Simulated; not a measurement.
# IrZn2Rb3O6, PBE: a self-consistent calculation at fixed positions

Program: an electronic-structure code (development build), plane waves with its own PAW datasets. The cell is a known structure type with other elements put in, at an estimated volume. It was generated, and needn't be a real material.

## Input

Lengths are in Å, energies in eV and positions fractional. Keys for the starting density, mixing and convergence are left out.

```yaml
crystal:
  lattice:
    - [3.088588, 5.335627, 0.0]
    - [3.088588, -5.335627, 0.0]
    - [2.117332, 0.0, -5.833149]
  atoms:
    - { symbol: Ir, position: [0.0, 0.0, 0.0] }
    - { symbol: Zn, position: [0.66744, 0.33256, 0.0] }
    - { symbol: Zn, position: [0.33256, 0.66744, 0.0] }
    - { symbol: Rb, position: [0.5, 0.5, 0.5] }
    - { symbol: Rb, position: [0.8322, 0.1678, 0.5] }
    - { symbol: Rb, position: [0.1678, 0.8322, 0.5] }
    - { symbol: O, position: [0.6362, 0.9292, 0.2153] }
    - { symbol: O, position: [0.0708, 0.3638, 0.7847] }
    - { symbol: O, position: [0.3638, 0.0708, 0.7847] }
    - { symbol: O, position: [0.9292, 0.6362, 0.2153] }
    - { symbol: O, position: [0.7788, 0.7788, 0.7946] }
    - { symbol: O, position: [0.2212, 0.2212, 0.2054] }
kpoints:
  mp_grid: { grid: [4, 4, 3], shift: [0.0, 0.0, 0.0] }
magnetization:
  spin_polarized: false
scf:
  occupations: { method: fermi_dirac, width: 0.0135 }
  lower_state_search: "off"
hamiltonian:
  pseudopotentials: { kind: paw }
  xc: pbe
basis:
  ecutwfc: 420
```

## Result

- Free energy: -31774.2798 eV per cell, -2647.8567 eV per atom (its zero depends on the PAW datasets)
- Energy extrapolated to zero smearing: -31774.2765 eV per cell
- Valence electrons: 104
- k-points at the start of the run: 17
- Spin: not polarised

Electrons near each atom are the smooth valence density's integral over a sphere (radii in Å: Ir 1.40, Zn 1.40, Rb 1.40, O 0.95). The spheres may overlap, only waves up to 11 Å⁻¹ are summed, and the values aren't ionic charges.

| Atom | Electrons |
|---|---|
| Ir 1 | 15.56 |
| Zn 2 | 10.69 |
| Zn 3 | 10.69 |
| Rb 4 | 7.61 |
| Rb 5 | 7.59 |
| Rb 6 | 7.59 |
| O 7 | 5.49 |
| O 8 | 5.49 |
| O 9 | 5.49 |
| O 10 | 5.49 |
| O 11 | 5.49 |
| O 12 | 5.49 |

Long-wave Fourier components of the smooth valence density, as its integral over the cell times exp(-iG·r), in electrons:

| h k l | d, Å | Re | Im |
|---|---|---|---|
| 0 0 1 | 5.833 | 22.4 | 0.00 |
| 1 -1 0 | 5.336 | 8.38 | 0.00 |
| 0 1 0 | 5.100 | 8.14 | 0.00 |
| 1 0 0 | 5.100 | 8.14 | 0.00 |
| 0 1 1 | 4.580 | 6.65 | 0.00 |
| 1 0 1 | 4.580 | 6.65 | 0.00 |
| 1 -1 1 | 3.937 | 4.15 | 0.00 |
| 1 -1 -1 | 3.937 | 4.15 | 0.00 |
| 0 1 -1 | 3.371 | 0.92 | 0.00 |
| 1 0 -1 | 3.371 | 0.92 | 0.00 |
| 1 1 1 | 3.047 | 11.8 | 0.00 |
| 1 -2 0 | 3.033 | 12.0 | 0.00 |
| 2 -1 0 | 3.033 | 12.0 | 0.00 |
| 0 1 2 | 2.940 | -2.32 | 0.00 |

This state isn't known to be the ground state.
